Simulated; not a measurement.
# O8C4H4, r2SCAN: a self-consistent calculation at fixed positions

Program: an electronic-structure code (development build), plane waves with its own PAW datasets. The cell is strained, with displaced atoms. It was generated, and needn't be a real material.

## Input

Lengths are in Å, energies in eV and positions fractional. Keys for the starting density, mixing and convergence are left out.

```yaml
crystal:
  lattice:
    - [5.439994, 0.03133, 0.040751]
    - [0.0352, 6.20254, -0.043572]
    - [-2.402164, -0.049517, 5.069171]
  atoms:
    - { symbol: O, position: [0.323404, 0.602865, 0.179035] }
    - { symbol: O, position: [0.674546, 0.102109, 0.321689] }
    - { symbol: O, position: [0.68392, 0.393896, 0.82679] }
    - { symbol: O, position: [0.321543, 0.894473, 0.676019] }
    - { symbol: O, position: [0.16674, 0.390938, 0.795861] }
    - { symbol: O, position: [0.833068, 0.89491, 0.698955] }
    - { symbol: O, position: [0.835699, 0.60997, 0.20524] }
    - { symbol: O, position: [0.169373, 0.10515, 0.298987] }
    - { symbol: C, position: [0.352615, 0.502324, 0.996512] }
    - { symbol: C, position: [0.651052, 0.003397, 0.50261] }
    - { symbol: C, position: [0.640014, 0.497557, 0.998968] }
    - { symbol: C, position: [0.353715, 0.99496, 0.501012] }
    - { symbol: H, position: [0.001517, 0.402965, 0.806672] }
    - { symbol: H, position: [0.995712, 0.905038, 0.694185] }
    - { symbol: H, position: [0.997205, 0.593528, 0.186994] }
    - { symbol: H, position: [0.003368, 0.098868, 0.306832] }
kpoints:
  mp_grid: { grid: [4, 3, 4], shift: [0.5, 0.5, 0.0] }
magnetization:
  spin_polarized: false
scf:
  occupations: { method: fermi_dirac }
  lower_state_search: "off"
hamiltonian:
  pseudopotentials: { kind: paw }
  xc: r2scan
basis:
  ecutwfc: 500
```

## Result

- Free energy: -5613.9568 eV per cell, -350.8723 eV per atom (its zero depends on the PAW datasets)
- Energy extrapolated to zero smearing: -5613.9568 eV per cell
- Valence electrons: 68
- k-points at the start of the run: 24
- Spin: not polarised

Electrons near each atom are the smooth valence density's integral over a sphere (radii in Å: O 0.95, C 1.06, H 0.66). The spheres may overlap, only waves up to 11 Å⁻¹ are summed, and the values aren't ionic charges.

| Atom | Electrons |
|---|---|
| O 1 | 5.92 |
| O 2 | 5.94 |
| O 3 | 5.92 |
| O 4 | 5.94 |
| O 5 | 6.07 |
| O 6 | 6.13 |
| O 7 | 6.02 |
| O 8 | 6.07 |
| C 9 | 5.25 |
| C 10 | 5.30 |
| C 11 | 5.12 |
| C 12 | 5.21 |
| H 13 | 1.16 |
| H 14 | 1.24 |
| H 15 | 1.15 |
| H 16 | 1.17 |

Long-wave Fourier components of the smooth valence density, as its integral over the cell times exp(-iG·r), in electrons:

| h k l | d, Å | Re | Im |
|---|---|---|---|
| 0 1 0 | 6.202 | 0.23 | 0.04 |
| 0 0 1 | 5.087 | -0.23 | -0.02 |
| 1 0 0 | 4.933 | -3.24 | -0.05 |
| 1 0 -1 | 4.655 | -0.07 | -0.17 |
| 0 1 -1 | 3.961 | -23.2 | -0.29 |
| 0 1 1 | 3.906 | -22.5 | -0.26 |
| 1 1 0 | 3.869 | 0.08 | 0.13 |
| 1 -1 0 | 3.853 | -0.29 | 0.13 |
| 1 1 -1 | 3.754 | 6.25 | -0.28 |
| 1 -1 -1 | 3.693 | 6.53 | 0.10 |
| 0 2 0 | 3.101 | 18.0 | 0.14 |
| 1 0 1 | 2.971 | -0.15 | 0.29 |
| 1 0 -2 | 2.789 | -4.59 | 0.27 |
| 2 0 -1 | 2.713 | 0.31 | 0.25 |

This state isn't known to be the ground state.
